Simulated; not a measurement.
# MgCSi3, a composed functional: a self-consistent calculation at fixed positions

Program: an electronic-structure code (development build), plane waves with its own PAW datasets. The cell is a known structure type with other elements put in, then strained and with its atoms displaced. It was generated, and needn't be a real material.

## Input

Lengths are in Å, energies in eV and positions fractional. Keys for the starting density, mixing and convergence are left out.

```yaml
crystal:
  lattice:
    - [4.142382, -0.00211, -0.070824]
    - [-0.00211, 4.21379, 0.125704]
    - [-0.070824, 0.125704, 4.209116]
  atoms:
    - { symbol: Mg, position: [0.995557, 0.981687, 0.99252] }
    - { symbol: C, position: [0.468355, 0.522998, 0.52545] }
    - { symbol: Si, position: [0.995652, 0.521529, 0.51871] }
    - { symbol: Si, position: [0.4982, 0.991227, 0.485667] }
    - { symbol: Si, position: [0.486844, 0.519448, 0.991702] }
kpoints:
  mp_grid: { grid: [4, 4, 4], shift: [0.0, 0.5, 0.5] }
magnetization:
  spin_polarized: false
scf:
  occupations: { method: fermi_dirac }
  lower_state_search: "off"
hamiltonian:
  pseudopotentials: { kind: paw }
  xc: { exchange: rpw86, correlation: pbe }
basis:
  ecutwfc: 420
```

## Result

- Free energy: -4126.2335 eV per cell, -825.2467 eV per atom (its zero depends on the PAW datasets)
- Energy extrapolated to zero smearing: -4126.1839 eV per cell
- Valence electrons: 26
- k-points at the start of the run: 32
- Spin: not polarised

Electrons near each atom are the smooth valence density's integral over a sphere (radii in Å: Mg 1.40, C 1.06, Si 1.40). The spheres may overlap, only waves up to 11 Å⁻¹ are summed, and the values aren't ionic charges.

| Atom | Electrons |
|---|---|
| Mg 1 | 9.03 |
| C 2 | 3.99 |
| Si 3 | 3.47 |
| Si 4 | 3.38 |
| Si 5 | 3.42 |

Long-wave Fourier components of the smooth valence density, as its integral over the cell times exp(-iG·r), in electrons:

| h k l | d, Å | Re | Im |
|---|---|---|---|
| 0 1 0 | 4.208 | 2.97 | 2.06 |
| 0 0 1 | 4.202 | 3.03 | 1.03 |
| 1 0 0 | 4.141 | 3.12 | -0.50 |
| 0 1 1 | 3.066 | 8.22 | 0.04 |
| 1 0 -1 | 3.001 | 8.25 | 0.43 |
| 1 1 0 | 2.952 | 8.30 | 1.16 |
| 1 -1 0 | 2.951 | 8.19 | 0.27 |
| 1 0 1 | 2.901 | 8.28 | 0.67 |
| 0 1 -1 | 2.889 | 8.30 | 0.73 |
| 1 -1 -1 | 2.493 | 6.23 | -1.71 |
| 1 1 1 | 2.436 | 5.71 | 1.41 |
| 1 1 -1 | 2.396 | 5.71 | 0.14 |
| 1 -1 1 | 2.343 | 5.50 | -0.47 |
| 0 2 0 | 2.104 | 7.49 | 0.91 |

This state isn't known to be the ground state.
